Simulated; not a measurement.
# SeCl2Br6, RPBE with spin-orbit coupling: a self-consistent calculation at fixed positions

Program: an electronic-structure code (development build), plane waves with its own PAW datasets. The cell is a known structure type with other elements put in, at an estimated volume. It was generated, and needn't be a real material.

## Input

Lengths are in Å, energies in eV and positions fractional. Keys for the starting density, mixing and convergence are left out.

```yaml
crystal:
  lattice:
    - [0.0, 5.063566, 5.063566]
    - [5.063566, 0.0, 5.063566]
    - [5.063566, 5.063566, 0.0]
  atoms:
    - { symbol: Se, position: [0.0, 0.0, 0.0] }
    - { symbol: Cl, position: [0.25, 0.25, 0.25] }
    - { symbol: Cl, position: [0.75, 0.75, 0.75] }
    - { symbol: Br, position: [0.765, 0.235, 0.235] }
    - { symbol: Br, position: [0.235, 0.765, 0.235] }
    - { symbol: Br, position: [0.235, 0.765, 0.765] }
    - { symbol: Br, position: [0.765, 0.235, 0.765] }
    - { symbol: Br, position: [0.235, 0.235, 0.765] }
    - { symbol: Br, position: [0.765, 0.765, 0.235] }
kpoints:
  mp_grid: { grid: [3, 3, 3], shift: [0.0, 0.0, 0.0] }
magnetization:
  noncollinear: true
  spin_orbit: true
scf:
  occupations: { method: gaussian, width: 0.0122 }
hamiltonian:
  pseudopotentials: { kind: paw_fr }
  xc: rpbe
basis:
  ecutwfc: 420
```

## Result

- Free energy: -24376.4389 eV per cell, -2708.4932 eV per atom (its zero depends on the PAW datasets)
- Energy extrapolated to zero smearing: -24376.4366 eV per cell
- Valence electrons: 72
- k-points at the start of the run: 4
- Spin: spinor wavefunctions, with every site's spin moment under 0.01 μB

Electrons near each atom are the smooth valence density's integral over a sphere (radii in Å: Se 1.40, Cl 1.28, Br 1.40). The spheres may overlap, only waves up to 11 Å⁻¹ are summed, and the values aren't ionic charges.

| Atom | Electrons |
|---|---|
| Se 1 | 15.36 |
| Cl 2 | 5.96 |
| Cl 3 | 5.96 |
| Br 4 | 5.99 |
| Br 5 | 5.99 |
| Br 6 | 5.99 |
| Br 7 | 5.99 |
| Br 8 | 5.99 |
| Br 9 | 5.99 |

Long-wave Fourier components of the smooth valence density, as its integral over the cell times exp(-iG·r), in electrons:

| h k l | d, Å | Re | Im |
|---|---|---|---|
| 0 0 1 | 5.847 | 17.2 | 0.00 |
| 0 1 0 | 5.847 | 17.2 | 0.00 |
| 1 0 0 | 5.847 | 17.2 | 0.00 |
| 1 1 1 | 5.847 | 17.2 | 0.00 |
| 0 1 1 | 5.064 | 12.5 | 0.00 |
| 1 0 1 | 5.064 | 12.5 | 0.00 |
| 1 1 0 | 5.064 | 12.5 | 0.00 |
| 0 1 -1 | 3.580 | 13.1 | 0.00 |
| 1 0 -1 | 3.580 | 13.1 | 0.00 |
| 1 1 2 | 3.580 | 13.1 | 0.00 |
| 1 2 1 | 3.580 | 13.1 | 0.00 |
| 1 -1 0 | 3.580 | 13.1 | 0.00 |
| 2 1 1 | 3.580 | 13.1 | 0.00 |
| 0 1 2 | 3.053 | 10.3 | 0.00 |

This state isn't known to be the ground state.
